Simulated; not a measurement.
# ZnSr, LDA: a self-consistent calculation at fixed positions

Program: an electronic-structure code (development build), plane waves with its own PAW datasets. The system is an isolated atom, molecule or cluster in a periodic box.

## Input

Lengths are in Å, energies in eV and positions fractional. Keys for the starting density, mixing and convergence are left out.

```yaml
crystal:
  lattice:
    - [13.409703, 0.0, 0.0]
    - [0.0, 14.886115, 0.0]
    - [0.0, 0.0, 12.324114]
  atoms:
    - { symbol: Zn, position: [0.592589778, 0.38005113, 0.46216939], spin: 1.5 }
    - { symbol: Sr, position: [0.407410222, 0.61994887, 0.53783061], spin: 1.5 }
kpoints:
  mp_grid: { grid: [1, 1, 1], shift: [0.0, 0.0, 0.0] }
magnetization:
  spin_polarized: true
scf:
  occupations: { method: fermi_dirac }
hamiltonian:
  pseudopotentials: { kind: paw }
  xc: lda
basis:
  ecutwfc: 420
total_charge: 1
```

## Result

- Free energy: -6682.8922 eV per cell, -3341.4461 eV per atom (its zero depends on the PAW datasets)
- Energy extrapolated to zero smearing: -6682.8733 eV per cell
- Valence electrons: 21
- k-points at the start of the run: 1
- Spin: collinear
- Total spin moment of the cell: about 0.9 μB

Electrons near each atom are the smooth valence density's integral over a sphere (radii in Å: Zn 1.40, Sr 1.40). The spheres may overlap, only waves up to 11 Å⁻¹ are summed, and the values aren't ionic charges. The spin moments are the program's own, from other spheres that don't overlap.

| Atom | Electrons | Spin moment, μB |
|---|---|---|
| Zn 1 | 10.81 | 0.04 |
| Sr 2 | 7.82 | 0.46 |

Long-wave Fourier components of the smooth valence density, as its integral over the cell times exp(-iG·r), in electrons:

| h k l | d, Å | Re | Im |
|---|---|---|---|
| 0 1 0 | 14.886 | -15.0 | -1.99 |
| 1 0 0 | 13.410 | -17.0 | 1.61 |
| 0 0 1 | 12.324 | -19.7 | -0.69 |
| 1 1 0 | 9.963 | 19.6 | 0.51 |
| 1 -1 0 | 9.963 | 4.76 | -2.97 |
| 0 1 1 | 9.493 | 10.9 | 2.55 |
| 0 1 -1 | 9.493 | 17.2 | 1.50 |
| 1 0 1 | 9.074 | 18.5 | -1.03 |
| 1 0 -1 | 9.074 | 13.5 | -2.24 |
| 1 1 1 | 7.748 | -17.6 | -1.24 |
| 1 1 -1 | 7.748 | -19.2 | 0.21 |
| 1 -1 1 | 7.748 | -8.84 | 2.80 |
| 1 -1 -1 | 7.748 | -0.10 | 3.18 |
| 0 2 0 | 7.443 | 1.34 | 3.18 |

This state isn't known to be the ground state.
